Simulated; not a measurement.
# Sb2O8Li6, PBE: a self-consistent calculation at fixed positions

Program: an electronic-structure code (development build), plane waves with its own PAW datasets. The cell is disordered. It was generated, and needn't be a real material.

## Input

Lengths are in Å, energies in eV and positions fractional. Keys for the starting density, mixing and convergence are left out.

```yaml
crystal:
  lattice:
    - [5.317208, -0.438283, -0.690353]
    - [0.307997, 5.783045, 0.499146]
    - [3.357451, 0.249402, 4.965483]
  atoms:
    - { symbol: Sb, position: [0.026374, 0.142481, 0.582073] }
    - { symbol: Sb, position: [0.059768, 0.708505, 0.927848] }
    - { symbol: O, position: [0.708213, 0.076138, 0.972694] }
    - { symbol: O, position: [0.287664, 0.158473, 0.178313] }
    - { symbol: O, position: [0.986292, 0.582554, 0.60531] }
    - { symbol: O, position: [0.629092, 0.752164, 0.203596] }
    - { symbol: O, position: [0.7121, 0.360751, 0.565962] }
    - { symbol: O, position: [0.780949, 0.211119, 0.32788] }
    - { symbol: O, position: [0.226385, 0.462131, 0.153923] }
    - { symbol: O, position: [0.261268, 0.704936, 0.270142] }
    - { symbol: Li, position: [0.376824, 0.487817, 0.513235] }
    - { symbol: Li, position: [0.574114, 0.636346, 0.763727] }
    - { symbol: Li, position: [0.093054, 0.26393, 0.951808] }
    - { symbol: Li, position: [0.631843, 0.396295, 0.095372] }
    - { symbol: Li, position: [0.900137, 0.871636, 0.339184] }
    - { symbol: Li, position: [0.484594, 0.039309, 0.765298] }
kpoints:
  mp_grid: { grid: [4, 3, 4], shift: [0.0, 0.0, 0.5] }
magnetization:
  spin_polarized: false
scf:
  occupations: { method: fermi_dirac }
  lower_state_search: "off"
hamiltonian:
  pseudopotentials: { kind: paw }
  xc: pbe
basis:
  ecutwfc: 420
```

## Result

- Free energy: -18720.6496 eV per cell, -1170.0406 eV per atom (its zero depends on the PAW datasets)
- Energy extrapolated to zero smearing: -18720.5520 eV per cell
- Valence electrons: 96
- k-points at the start of the run: 24
- Spin: not polarised

Electrons near each atom are the smooth valence density's integral over a sphere (radii in Å: Sb 1.40, O 0.95, Li 1.40). The spheres may overlap, only waves up to 11 Å⁻¹ are summed, and the values aren't ionic charges.

| Atom | Electrons |
|---|---|
| Sb 1 | 13.20 |
| Sb 2 | 13.17 |
| O 3 | 5.51 |
| O 4 | 5.51 |
| O 5 | 5.49 |
| O 6 | 5.48 |
| O 7 | 5.55 |
| O 8 | 5.50 |
| O 9 | 5.51 |
| O 10 | 5.42 |
| Li 11 | 3.36 |
| Li 12 | 3.06 |
| Li 13 | 3.32 |
| Li 14 | 3.33 |
| Li 15 | 3.26 |
| Li 16 | 3.10 |

Long-wave Fourier components of the smooth valence density, as the integral over the cell of the density times exp(-iG·r), in electrons:

| h k l | d, Å | Re | Im |
|---|---|---|---|
| 0 1 0 | 5.715 | -3.32 | -3.39 |
| 0 0 1 | 5.291 | 1.37 | -4.75 |
| 1 0 1 | 4.796 | -9.82 | 5.06 |
| 1 0 0 | 4.789 | 17.8 | -1.00 |
| 0 1 1 | 4.282 | 1.05 | 14.0 |
| 1 -1 0 | 3.900 | -5.82 | 4.76 |
| 1 1 1 | 3.759 | -8.44 | 17.3 |
| 1 -1 1 | 3.594 | 2.40 | -6.83 |
| 0 1 -1 | 3.577 | 0.03 | 11.2 |
| 1 1 0 | 3.478 | 7.27 | 6.54 |
| 1 0 2 | 2.951 | 9.41 | 5.22 |
| 1 0 -1 | 2.947 | -0.78 | -14.5 |
| 0 2 0 | 2.857 | -13.0 | -20.2 |
| 1 -1 -1 | 2.822 | -11.6 | -0.20 |

This state isn't known to be the ground state.
